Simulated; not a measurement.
# CoO2Ca2I2, r2SCAN +U: a self-consistent calculation at fixed positions

Program: an electronic-structure code (development build), plane waves with its own PAW datasets. The cell is a known structure type with other elements put in, at an estimated volume. It was generated, and needn't be a real material.

## Input

Lengths are in Å, energies in eV and positions fractional. Keys for the starting density, mixing and convergence are left out.

```yaml
crystal:
  lattice:
    - [0.0, 4.15767677, 0.0]
    - [4.15767677, 0.0, 0.0]
    - [2.07883888, 2.07883888, -8.05240809]
  atoms:
    - { symbol: Co, position: [0.0, 0.0, 0.0] }
    - { symbol: O, position: [0.5, 0.0, 0.0] }
    - { symbol: O, position: [0.0, 0.5, 0.0] }
    - { symbol: Ca, position: [0.3957, 0.3957, 0.2086] }
    - { symbol: Ca, position: [0.6043, 0.6043, 0.7914] }
    - { symbol: I, position: [0.1826, 0.1826, 0.6348] }
    - { symbol: I, position: [0.8174, 0.8174, 0.3652] }
kpoints:
  mp_grid: { grid: [5, 5, 3], shift: [0.0, 0.0, 0.5] }
magnetization:
  spin_polarized: true
scf:
  occupations: { method: fermi_dirac }
hamiltonian:
  pseudopotentials: { kind: paw }
  xc: r2scan
  hubbard:
    projectors: all-electron-ortho-atomic
    sites: [{ species: Co, l: d, u_eff: 3.05 }]
basis:
  ecutwfc: 500
```

## Result

- Free energy: -24975.1731 eV per cell, -3567.8819 eV per atom (its zero depends on the PAW datasets)
- Energy extrapolated to zero smearing: -24975.1730 eV per cell
- Valence electrons: 83
- k-points at the start of the run: 24
- Spin: collinear
- Total spin moment of the cell: about 3.0 μB

Electrons near each atom are the smooth valence density's integral over a sphere (radii in Å: Co 1.39, O 0.95, Ca 1.40, I 1.40). The spheres may overlap, only waves up to 11 Å⁻¹ are summed, and the values aren't ionic charges. The spin moments are the program's own, from other spheres that don't overlap.

| Atom | Electrons | Spin moment, μB |
|---|---|---|
| Co 1 | 16.31 | 2.58 |
| O 2 | 5.65 | 0.09 |
| O 3 | 5.65 | 0.09 |
| Ca 4 | 8.36 | 0.00 |
| Ca 5 | 8.36 | 0.00 |
| I 6 | 15.24 | 0.02 |
| I 7 | 15.24 | 0.02 |

Eigenvalues of the Hubbard occupation matrices (spin up; spin down):

- Co 1 3d: 0.98 0.99 1.00 1.00 1.00; 0.06 0.07 0.18 0.99 0.99

Long-wave Fourier components of the smooth valence density, as its integral over the cell times exp(-iG·r), in electrons:

| h k l | d, Å | Re | Im |
|---|---|---|---|
| 0 0 1 | 8.052 | 11.8 | 0.00 |
| 0 0 2 | 4.026 | 9.61 | 0.00 |
| 0 1 0 | 4.026 | 13.4 | 0.00 |
| 0 1 1 | 4.026 | 13.4 | 0.00 |
| 1 0 0 | 4.026 | 13.4 | 0.00 |
| 1 0 1 | 4.026 | 13.4 | 0.00 |
| 0 1 2 | 3.287 | -3.38 | 0.00 |
| 0 1 -1 | 3.287 | -3.37 | 0.00 |
| 1 0 2 | 3.287 | -3.38 | 0.00 |
| 1 0 -1 | 3.287 | -3.37 | 0.00 |
| 1 1 1 | 2.940 | 34.1 | 0.00 |
| 1 -1 0 | 2.940 | 34.1 | 0.00 |
| 1 1 2 | 2.762 | -6.47 | 0.00 |
| 1 1 0 | 2.762 | -6.47 | 0.00 |

This state isn't known to be the ground state.
